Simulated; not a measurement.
# RbS, r2SCAN0: a self-consistent calculation at fixed positions

Program: an electronic-structure code (development build), plane waves with its own PAW datasets. The cell is a known structure type with other elements put in, at an estimated volume. It was generated, and needn't be a real material.

## Input

Lengths are in Å, energies in eV and positions fractional. Keys for the starting density, mixing and convergence are left out.

```yaml
crystal:
  lattice:
    - [4.162893, 0.0, 0.0]
    - [0.0, 4.162893, 0.0]
    - [0.0, 0.0, 4.162893]
  atoms:
    - { symbol: Rb, position: [0.0, 0.0, 0.0] }
    - { symbol: S, position: [0.5, 0.5, 0.5] }
kpoints:
  mp_grid: { grid: [3, 3, 3], shift: [0, 0, 0] }
magnetization:
  spin_polarized: false
scf:
  occupations: { method: fermi_dirac }
hamiltonian:
  pseudopotentials: { kind: paw }
  xc: r2scan0
basis:
  ecutwfc: 500
```

## Result

The hybrid ran on the mesh above. Its free energy and density were then corrected to a 4×4×4 mesh, by adding the change that an r2SCAN run showed between the two meshes.

- Free energy: -4183.8263 eV per cell, -2091.9131 eV per atom (its zero depends on the PAW datasets)
- Valence electrons: 15
- k-points at the start of the run: 4
- Spin: not polarised

Electrons near each atom are the smooth valence density's integral over a sphere (radii in Å: Rb 1.40, S 1.32). The spheres may overlap, only waves up to 11 Å⁻¹ are summed, and the values aren't ionic charges.

| Atom | Electrons |
|---|---|
| Rb 1 | 7.45 |
| S 2 | 4.96 |

Long-wave Fourier components of the smooth valence density, as the integral over the cell of the density times exp(-iG·r), in electrons:

| h k l | d, Å | Re | Im |
|---|---|---|---|
| 0 0 1 | 4.163 | 1.75 | 0.00 |
| 0 1 0 | 4.163 | 1.75 | 0.00 |
| 1 0 0 | 4.163 | 1.75 | 0.00 |
| 0 1 1 | 2.944 | 6.52 | 0.00 |
| 0 1 -1 | 2.944 | 6.52 | 0.00 |
| 1 0 1 | 2.944 | 6.52 | 0.00 |
| 1 0 -1 | 2.944 | 6.52 | 0.00 |
| 1 1 0 | 2.944 | 6.52 | 0.00 |
| 1 -1 0 | 2.944 | 6.52 | 0.00 |
| 1 1 1 | 2.403 | 1.48 | 0.00 |
| 1 1 -1 | 2.403 | 1.48 | 0.00 |
| 1 -1 1 | 2.403 | 1.48 | 0.00 |
| 1 -1 -1 | 2.403 | 1.48 | 0.00 |
| 0 0 2 | 2.081 | 2.96 | 0.00 |

A later search on this cell and these settings reached a state 30 meV per atom lower, so the state above isn't the ground state.
